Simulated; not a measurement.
# GeSe, a composed functional: a self-consistent calculation at fixed positions

Program: an electronic-structure code (development build), plane waves with its own PAW datasets. The cell is a known structure type with other elements put in, at an estimated volume. It was generated, and needn't be a real material.

## Input

Lengths are in Å, energies in eV and positions fractional. Keys for the starting density, mixing and convergence are left out.

```yaml
crystal:
  lattice:
    - [0.0, 2.782762, 2.782762]
    - [2.782762, 0.0, 2.782762]
    - [2.782762, 2.782762, 0.0]
  atoms:
    - { symbol: Ge, position: [0.0, 0.0, 0.0] }
    - { symbol: Se, position: [0.5, 0.5, 0.5] }
kpoints:
  mp_grid: { grid: [6, 6, 6], shift: [0.0, 0.0, 0.0] }
magnetization:
  spin_polarized: false
scf:
  occupations: { method: fermi_dirac, width: 0.0596 }
  lower_state_search: "off"
hamiltonian:
  pseudopotentials: { kind: paw }
  xc: { exchange: r2scan, correlation: pbe }
basis:
  ecutwfc: 500
```

## Result

- Free energy: -9780.1073 eV per cell, -4890.0537 eV per atom (its zero depends on the PAW datasets)
- Energy extrapolated to zero smearing: -9780.1056 eV per cell
- Valence electrons: 30
- k-points at the start of the run: 16
- Spin: not polarised

Electrons near each atom are the smooth valence density's integral over a sphere (radii in Å: Ge 1.40, Se 1.40). The spheres may overlap, only waves up to 11 Å⁻¹ are summed, and the values aren't ionic charges.

| Atom | Electrons |
|---|---|
| Ge 1 | 12.49 |
| Se 2 | 14.99 |

Long-wave Fourier components of the smooth valence density, as its integral over the cell times exp(-iG·r), in electrons:

| h k l | d, Å | Re | Im |
|---|---|---|---|
| 0 0 1 | 3.213 | -1.43 | 0.00 |
| 0 1 0 | 3.213 | -1.43 | 0.00 |
| 1 0 0 | 3.213 | -1.43 | 0.00 |
| 1 1 1 | 3.213 | -1.43 | 0.00 |
| 0 1 1 | 2.783 | 19.5 | 0.00 |
| 1 0 1 | 2.783 | 19.5 | 0.00 |
| 1 1 0 | 2.783 | 19.5 | 0.00 |
| 0 1 -1 | 1.968 | 14.8 | 0.00 |
| 1 0 -1 | 1.968 | 14.8 | 0.00 |
| 1 1 2 | 1.968 | 14.8 | 0.00 |
| 1 2 1 | 1.968 | 14.8 | 0.00 |
| 1 -1 0 | 1.968 | 14.8 | 0.00 |
| 2 1 1 | 1.968 | 14.8 | 0.00 |
| 1 1 -1 | 1.678 | -0.09 | 0.00 |

This state isn't known to be the ground state.
